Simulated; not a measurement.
# LaHg2, r2SCAN: a self-consistent calculation at fixed positions

Program: an electronic-structure code (development build), plane waves with its own PAW datasets. The cell is a known structure type with other elements put in, at an estimated volume, with no exact symmetry. It was generated, and needn't be a real material.

## Input

Lengths are in Å, energies in eV and positions fractional. Keys for the starting density, mixing and convergence are left out.

```yaml
crystal:
  lattice:
    - [2.4912292, 4.57195023, -0.09378348]
    - [-2.44227551, 4.54368691, 0.07926578]
    - [-0.12704714, -0.00615341, 3.77587482]
  atoms:
    - { symbol: La, position: [0.06118, 0.976323, 0.994114] }
    - { symbol: Hg, position: [0.235992, 0.338369, 0.404198] }
    - { symbol: Hg, position: [0.685621, 0.617025, 0.516681] }
kpoints:
  mp_grid: { grid: [4, 4, 5], shift: [0.0, 0.5, 0.0] }
magnetization:
  spin_polarized: false
scf:
  occupations: { method: fermi_dirac }
  lower_state_search: "off"
hamiltonian:
  pseudopotentials: { kind: paw }
  xc: r2scan
basis:
  ecutwfc: 500
```

## Result

- Free energy: -33920.9647 eV per cell, -11306.9882 eV per atom (its zero depends on the PAW datasets)
- Energy extrapolated to zero smearing: -33920.9321 eV per cell
- Valence electrons: 51
- k-points at the start of the run: 40
- Spin: not polarised

Electrons near each atom are the smooth valence density's integral over a sphere (radii in Å: La 1.40, Hg 1.40). The spheres may overlap, only waves up to 11 Å⁻¹ are summed, and the values aren't ionic charges.

| Atom | Electrons |
|---|---|
| La 1 | 8.17 |
| Hg 2 | 18.79 |
| Hg 3 | 18.76 |

Long-wave Fourier components of the smooth valence density, as its integral over the cell times exp(-iG·r), in electrons:

| h k l | d, Å | Re | Im |
|---|---|---|---|
| 1 1 0 | 4.558 | -13.1 | -9.60 |
| 1 0 0 | 4.353 | 1.06 | -3.69 |
| 0 1 0 | 4.313 | -13.7 | -1.88 |
| 0 0 1 | 3.769 | -21.3 | -6.61 |
| 1 0 -1 | 2.941 | 15.6 | -1.57 |
| 0 1 1 | 2.925 | 11.2 | 3.76 |
| 1 1 -1 | 2.908 | 12.1 | 0.23 |
| 1 1 1 | 2.901 | 20.7 | 12.0 |
| 1 0 1 | 2.766 | -0.78 | -3.29 |
| 0 1 -1 | 2.759 | 23.3 | -1.80 |
| 2 1 0 | 2.599 | 17.3 | 9.13 |
| 1 2 0 | 2.573 | 21.5 | 10.6 |
| 1 -1 0 | 2.462 | 19.8 | 0.50 |
| 2 2 0 | 2.279 | 0.15 | -2.78 |

This state isn't known to be the ground state.
